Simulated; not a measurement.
# Lu2Os4, r2SCAN: a self-consistent calculation at fixed positions

Program: an electronic-structure code (development build), plane waves with its own PAW datasets. The cell is a known structure type with other elements put in, then strained and with its atoms displaced. It was generated, and needn't be a real material.

## Input

Lengths are in Å, energies in eV and positions fractional. Keys for the starting density, mixing and convergence are left out.

```yaml
crystal:
  lattice:
    - [0.013517, 3.787975, 3.884744]
    - [3.810758, 0.045317, 3.852943]
    - [3.680339, 3.625756, 0.175736]
  atoms:
    - { symbol: Lu, position: [0.041036, 0.985977, 0.96764] }
    - { symbol: Lu, position: [0.27336, 0.218013, 0.285792] }
    - { symbol: Os, position: [0.603554, 0.645981, 0.641349] }
    - { symbol: Os, position: [0.122172, 0.625876, 0.587517] }
    - { symbol: Os, position: [0.591234, 0.612566, 0.153724] }
    - { symbol: Os, position: [0.603768, 0.105157, 0.708474] }
kpoints:
  mp_grid: { grid: [4, 4, 4], shift: [0.0, 0.0, 0.5] }
magnetization:
  spin_polarized: false
scf:
  occupations: { method: fermi_dirac }
  lower_state_search: "off"
hamiltonian:
  pseudopotentials: { kind: paw }
  xc: r2scan
basis:
  ecutwfc: 500
```

## Result

- Free energy: -75078.5357 eV per cell, -12513.0893 eV per atom (its zero depends on the PAW datasets)
- Energy extrapolated to zero smearing: -75078.4431 eV per cell
- Valence electrons: 114
- k-points at the start of the run: 32
- Spin: not polarised

Electrons near each atom are the smooth valence density's integral over a sphere (radii in Å: Lu 1.40, Os 1.40). The spheres may overlap, only waves up to 11 Å⁻¹ are summed, and the values aren't ionic charges.

| Atom | Electrons |
|---|---|
| Lu 1 | 23.13 |
| Lu 2 | 23.13 |
| Os 3 | 15.13 |
| Os 4 | 15.16 |
| Os 5 | 15.27 |
| Os 6 | 15.14 |

Long-wave Fourier components of the smooth valence density, as the integral over the cell of the density times exp(-iG·r), in electrons:

| h k l | d, Å | Re | Im |
|---|---|---|---|
| 1 1 1 | 4.398 | 9.09 | 2.69 |
| 1 0 0 | 4.381 | -3.95 | -12.7 |
| 0 1 0 | 4.329 | 9.04 | 0.35 |
| 0 0 1 | 4.131 | 1.39 | 1.47 |
| 1 1 0 | 3.774 | -0.03 | -4.18 |
| 0 1 1 | 3.735 | 4.57 | 5.62 |
| 1 0 1 | 3.679 | -5.63 | 6.33 |
| 2 1 1 | 2.712 | 30.7 | -9.60 |
| 1 2 1 | 2.709 | 31.9 | 8.97 |
| 1 -1 0 | 2.665 | 29.5 | -7.90 |
| 1 0 -1 | 2.604 | 28.5 | -0.51 |
| 1 1 2 | 2.579 | 26.4 | -2.09 |
| 0 1 -1 | 2.563 | 31.0 | -3.97 |
| 2 2 1 | 2.324 | 21.0 | -26.9 |

This state isn't known to be the ground state.
